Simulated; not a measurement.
# Tl2Ga2Se4, BLYP: a self-consistent calculation at fixed positions

Program: an electronic-structure code (development build), plane waves with its own PAW datasets. The cell is strained, with displaced atoms. It was generated, and needn't be a real material.

## Input

Lengths are in Å, energies in eV and positions fractional. Keys for the starting density, mixing and convergence are left out.

```yaml
crystal:
  lattice:
    - [0.047295, -0.112172, 6.2618]
    - [4.055762, -4.017346, 3.230961]
    - [4.001401, 4.01028, -3.171609]
  atoms:
    - { symbol: Tl, position: [0.240649, 0.99844, 0.00796] }
    - { symbol: Tl, position: [0.748352, 0.008726, 0.011834] }
    - { symbol: Ga, position: [0.749821, 0.485517, 0.486033] }
    - { symbol: Ga, position: [0.23348, 0.536835, 0.519285] }
    - { symbol: Se, position: [0.641812, 0.475828, 0.813415] }
    - { symbol: Se, position: [0.142178, 0.199232, 0.454977] }
    - { symbol: Se, position: [0.373827, 0.515918, 0.208735] }
    - { symbol: Se, position: [0.834254, 0.796016, 0.484174] }
kpoints:
  mp_grid: { grid: [4, 3, 3], shift: [0.5, 0.5, 0.5] }
magnetization:
  spin_polarized: false
scf:
  occupations: { method: cold, width: 0.0192 }
  lower_state_search: "off"
hamiltonian:
  pseudopotentials: { kind: paw }
  xc: blyp
basis:
  ecutwfc: 420
```

## Result

- Free energy: -52452.2615 eV per cell, -6556.5327 eV per atom (its zero depends on the PAW datasets)
- Energy extrapolated to zero smearing: -52452.2615 eV per cell
- Valence electrons: 116
- k-points at the start of the run: 18
- Spin: not polarised

Electrons near each atom are the smooth valence density's integral over a sphere (radii in Å: Tl 1.40, Ga 1.40, Se 1.40). The spheres may overlap, only waves up to 11 Å⁻¹ are summed, and the values aren't ionic charges.

| Atom | Electrons |
|---|---|
| Tl 1 | 11.21 |
| Tl 2 | 11.20 |
| Ga 3 | 12.68 |
| Ga 4 | 12.65 |
| Se 5 | 15.19 |
| Se 6 | 15.18 |
| Se 7 | 15.35 |
| Se 8 | 15.34 |

Long-wave Fourier components of the smooth valence density, as its integral over the cell times exp(-iG·r), in electrons:

| h k l | d, Å | Re | Im |
|---|---|---|---|
| 0 1 0 | 5.649 | -21.1 | 0.49 |
| 0 0 1 | 5.641 | -20.3 | -6.92 |
| 1 1 -1 | 4.996 | 9.15 | -2.34 |
| 1 1 0 | 4.978 | 7.43 | -2.04 |
| 1 0 -1 | 4.907 | -3.06 | 1.66 |
| 1 0 0 | 4.825 | -1.14 | 2.11 |
| 0 1 1 | 4.028 | 22.7 | -4.89 |
| 0 1 -1 | 3.956 | 21.6 | -0.57 |
| 1 2 0 | 3.155 | -43.5 | -1.84 |
| 1 2 -1 | 3.142 | 30.1 | -1.51 |
| 2 1 -1 | 3.129 | 10.9 | -3.20 |
| 1 1 -2 | 3.121 | -39.8 | 2.31 |
| 1 0 -2 | 3.116 | 35.4 | -0.40 |
| 1 1 1 | 3.109 | 28.0 | 1.62 |

This state isn't known to be the ground state.
